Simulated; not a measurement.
# Cd2Ge2Li4S8, r2SCAN: a self-consistent calculation at fixed positions

Program: an electronic-structure code (development build), plane waves with its own PAW datasets. The cell is disordered. It was generated, and needn't be a real material.

## Input

Lengths are in Å, energies in eV and positions fractional. Keys for the starting density, mixing and convergence are left out.

```yaml
crystal:
  lattice:
    - [7.133174, -2.385842, -0.876353]
    - [-0.033048, 7.513261, 0.525778]
    - [-1.124372, -0.52993, 7.097572]
  atoms:
    - { symbol: Cd, position: [0.73516, 0.303039, 0.16297] }
    - { symbol: Cd, position: [0.830406, 0.024535, 0.490827] }
    - { symbol: Ge, position: [0.268341, 0.374935, 0.664296] }
    - { symbol: Ge, position: [0.068709, 0.493144, 0.916918] }
    - { symbol: Li, position: [0.652434, 0.327634, 0.714571] }
    - { symbol: Li, position: [0.116643, 0.619575, 0.393319] }
    - { symbol: Li, position: [0.844812, 0.726329, 0.024693] }
    - { symbol: Li, position: [0.542859, 0.594003, 0.260046] }
    - { symbol: S, position: [0.886209, 0.101308, 0.91215] }
    - { symbol: S, position: [0.127788, 0.166855, 0.268144] }
    - { symbol: S, position: [0.497571, 0.958957, 0.851481] }
    - { symbol: S, position: [0.290805, 0.150967, 0.97442] }
    - { symbol: S, position: [0.104909, 0.84123, 0.713965] }
    - { symbol: S, position: [0.582052, 0.701779, 0.655685] }
    - { symbol: S, position: [0.371415, 0.004684, 0.477356] }
    - { symbol: S, position: [0.316989, 0.831695, 0.130084] }
kpoints:
  mp_grid: { grid: [3, 3, 3], shift: [0.5, 0.5, 0.0] }
magnetization:
  spin_polarized: false
scf:
  occupations: { method: fermi_dirac }
  lower_state_search: "off"
hamiltonian:
  pseudopotentials: { kind: paw }
  xc: r2scan
basis:
  ecutwfc: 500
```

## Result

- Free energy: -33205.9053 eV per cell, -2075.3691 eV per atom (its zero depends on the PAW datasets)
- Energy extrapolated to zero smearing: -33205.7954 eV per cell
- Valence electrons: 128
- k-points at the start of the run: 14
- Spin: not polarised

Electrons near each atom are the smooth valence density's integral over a sphere (radii in Å: Cd 1.40, Ge 1.40, Li 1.40, S 1.32). The spheres may overlap, only waves up to 11 Å⁻¹ are summed, and the values aren't ionic charges.

| Atom | Electrons |
|---|---|
| Cd 1 | 18.57 |
| Cd 2 | 18.48 |
| Ge 3 | 12.45 |
| Ge 4 | 12.46 |
| Li 5 | 2.35 |
| Li 6 | 2.32 |
| Li 7 | 2.31 |
| Li 8 | 2.27 |
| S 9 | 5.08 |
| S 10 | 4.99 |
| S 11 | 4.97 |
| S 12 | 4.98 |
| S 13 | 5.03 |
| S 14 | 5.08 |
| S 15 | 4.95 |
| S 16 | 5.07 |

Long-wave Fourier components of the smooth valence density, as the integral over the cell of the density times exp(-iG·r), in electrons:

| h k l | d, Å | Re | Im |
|---|---|---|---|
| 0 1 0 | 7.091 | 8.42 | -23.1 |
| 0 0 1 | 6.971 | 1.86 | 6.11 |
| 1 0 0 | 6.925 | 11.7 | 4.86 |
| 1 -1 0 | 6.084 | -11.7 | 17.4 |
| 1 0 -1 | 5.684 | -16.2 | -5.12 |
| 0 1 -1 | 5.208 | -9.94 | -0.92 |
| 1 -1 -1 | 4.957 | -13.4 | -29.6 |
| 0 1 1 | 4.764 | -28.0 | -10.5 |
| 1 0 1 | 4.389 | 22.1 | -1.25 |
| 1 1 0 | 4.285 | 7.44 | 9.14 |
| 1 -1 1 | 4.285 | -35.9 | -3.43 |
| 1 1 -1 | 4.050 | 8.37 | 7.81 |
| 1 -2 0 | 3.703 | 7.02 | 2.40 |
| 2 -1 0 | 3.631 | -6.17 | 1.72 |

This state isn't known to be the ground state.
